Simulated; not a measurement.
# YbSe, HSE06: a self-consistent calculation at fixed positions

Program: an electronic-structure code (development build), plane waves with its own PAW datasets. The cell matches entry 1010894 of the Crystallography Open Database, at 0.999 times its volume per atom.

## Input

Lengths are in Å, energies in eV and positions fractional. Keys for the starting density, mixing and convergence are left out.

```yaml
crystal:
  lattice:
    - [0.0, 2.93234008, 2.93234008]
    - [2.93234008, 0.0, 2.93234008]
    - [2.93234008, 2.93234008, 0.0]
  atoms:
    - { symbol: Yb, position: [0.0, 0.0, 0.0], spin: 1.0 }
    - { symbol: Se, position: [0.5, 0.5, 0.5] }
kpoints:
  mp_grid: { grid: [3, 3, 3], shift: [0, 0, 0] }
magnetization:
  spin_polarized: true
scf:
  occupations: { method: fermi_dirac }
hamiltonian:
  pseudopotentials: { kind: paw }
  xc: hse06
basis:
  ecutwfc: 420
```

## Result

The hybrid ran on the mesh above. Its free energy and density were then corrected to a 5×5×5 mesh, by adding the change that a PBE run showed between the two meshes.

- Free energy: -19268.6599 eV per cell, -9634.3299 eV per atom (its zero depends on the PAW datasets)
- Valence electrons: 40
- k-points at the start of the run: 4
- Spin: collinear, with every site's spin moment under 0.01 μB

Electrons near each atom are the smooth valence density's integral over a sphere (radii in Å: Yb 1.40, Se 1.40). The spheres may overlap, only waves up to 11 Å⁻¹ are summed, and the values aren't ionic charges.

| Atom | Electrons |
|---|---|
| Yb 1 | 22.16 |
| Se 2 | 15.22 |

Long-wave Fourier components of the smooth valence density, as its integral over the cell times exp(-iG·r), in electrons:

| h k l | d, Å | Re | Im |
|---|---|---|---|
| 0 0 1 | 3.386 | 5.88 | 0.00 |
| 0 1 0 | 3.386 | 5.88 | 0.00 |
| 1 0 0 | 3.386 | 5.88 | 0.00 |
| 1 1 1 | 3.386 | 5.88 | 0.00 |
| 0 1 1 | 2.932 | 27.2 | 0.00 |
| 1 0 1 | 2.932 | 27.2 | 0.00 |
| 1 1 0 | 2.932 | 27.2 | 0.00 |
| 0 1 -1 | 2.074 | 20.5 | 0.00 |
| 1 0 -1 | 2.074 | 20.5 | 0.00 |
| 1 1 2 | 2.074 | 20.5 | 0.00 |
| 1 -1 0 | 2.074 | 20.5 | 0.00 |
| 1 2 1 | 2.074 | 20.5 | 0.00 |
| 2 1 1 | 2.074 | 20.5 | 0.00 |
| 0 1 2 | 1.768 | 3.66 | 0.00 |

This state isn't known to be the ground state.
